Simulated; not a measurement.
# Sr2MoWO6, r2SCAN: a self-consistent calculation at fixed positions

Program: an electronic-structure code (development build), plane waves with its own PAW datasets. The cell is a known structure type with other elements put in, at an estimated volume. It was generated, and needn't be a real material.

## Input

Lengths are in Å, energies in eV and positions fractional. Keys for the starting density, mixing and convergence are left out.

```yaml
crystal:
  lattice:
    - [0.00036755, 5.53122802, 0.0]
    - [5.53176445, 0.0, 0.0]
    - [2.76416316, 2.76497774, -3.93475825]
  atoms:
    - { symbol: Sr, position: [0.2477, 0.7505, 0.5028] }
    - { symbol: Sr, position: [0.7523, 0.2495, 0.4972] }
    - { symbol: Mo, position: [0.0, 0.0, 0.0] }
    - { symbol: W, position: [0.5, 0.5, 0.0] }
    - { symbol: O, position: [0.25133, 0.23293, 0.51034] }
    - { symbol: O, position: [0.74867, 0.76707, 0.48966] }
    - { symbol: O, position: [0.20984, 0.26875, 0.009] }
    - { symbol: O, position: [0.79016, 0.73125, 0.991] }
    - { symbol: O, position: [0.27428, 0.78411, 0.98446] }
    - { symbol: O, position: [0.72572, 0.21589, 0.01554] }
kpoints:
  mp_grid: { grid: [4, 4, 5], shift: [0.5, 0.5, 0.5] }
magnetization:
  spin_polarized: false
scf:
  occupations: { method: fermi_dirac, width: 0.03 }
  lower_state_search: "off"
hamiltonian:
  pseudopotentials: { kind: paw }
  xc: r2scan
basis:
  ecutwfc: 500
```

## Result

- Free energy: -25896.4334 eV per cell, -2589.6433 eV per atom (its zero depends on the PAW datasets)
- Energy extrapolated to zero smearing: -25896.4275 eV per cell
- Valence electrons: 84
- k-points at the start of the run: 40
- Spin: not polarised

Electrons near each atom are the smooth valence density's integral over a sphere (radii in Å: Sr 1.40, Mo 1.40, W 1.40, O 0.95). The spheres may overlap, only waves up to 11 Å⁻¹ are summed, and the values aren't ionic charges.

| Atom | Electrons |
|---|---|
| Sr 1 | 8.07 |
| Sr 2 | 8.07 |
| Mo 3 | 13.95 |
| W 4 | 13.07 |
| O 5 | 5.84 |
| O 6 | 5.84 |
| O 7 | 5.84 |
| O 8 | 5.84 |
| O 9 | 5.84 |
| O 10 | 5.84 |

Long-wave Fourier components of the smooth valence density, as its integral over the cell times exp(-iG·r), in electrons:

| h k l | d, Å | Re | Im |
|---|---|---|---|
| 0 1 0 | 4.527 | 2.45 | 0.00 |
| 1 0 0 | 4.526 | 1.38 | 0.00 |
| 1 0 1 | 4.525 | 2.56 | 0.00 |
| 0 1 1 | 4.524 | -1.12 | 0.00 |
| 0 0 1 | 3.935 | 17.0 | 0.00 |
| 1 1 1 | 3.912 | 16.5 | 0.00 |
| 1 -1 0 | 3.911 | 16.1 | 0.00 |
| 1 1 0 | 2.775 | 13.0 | 0.00 |
| 1 -1 1 | 2.774 | 13.3 | 0.00 |
| 1 -1 -1 | 2.774 | 12.7 | 0.00 |
| 1 1 2 | 2.773 | 13.3 | 0.00 |
| 0 2 1 | 2.766 | 14.1 | 0.00 |
| 2 0 1 | 2.766 | 14.4 | 0.00 |
| 0 1 -1 | 2.371 | 1.02 | 0.00 |

This state isn't known to be the ground state.
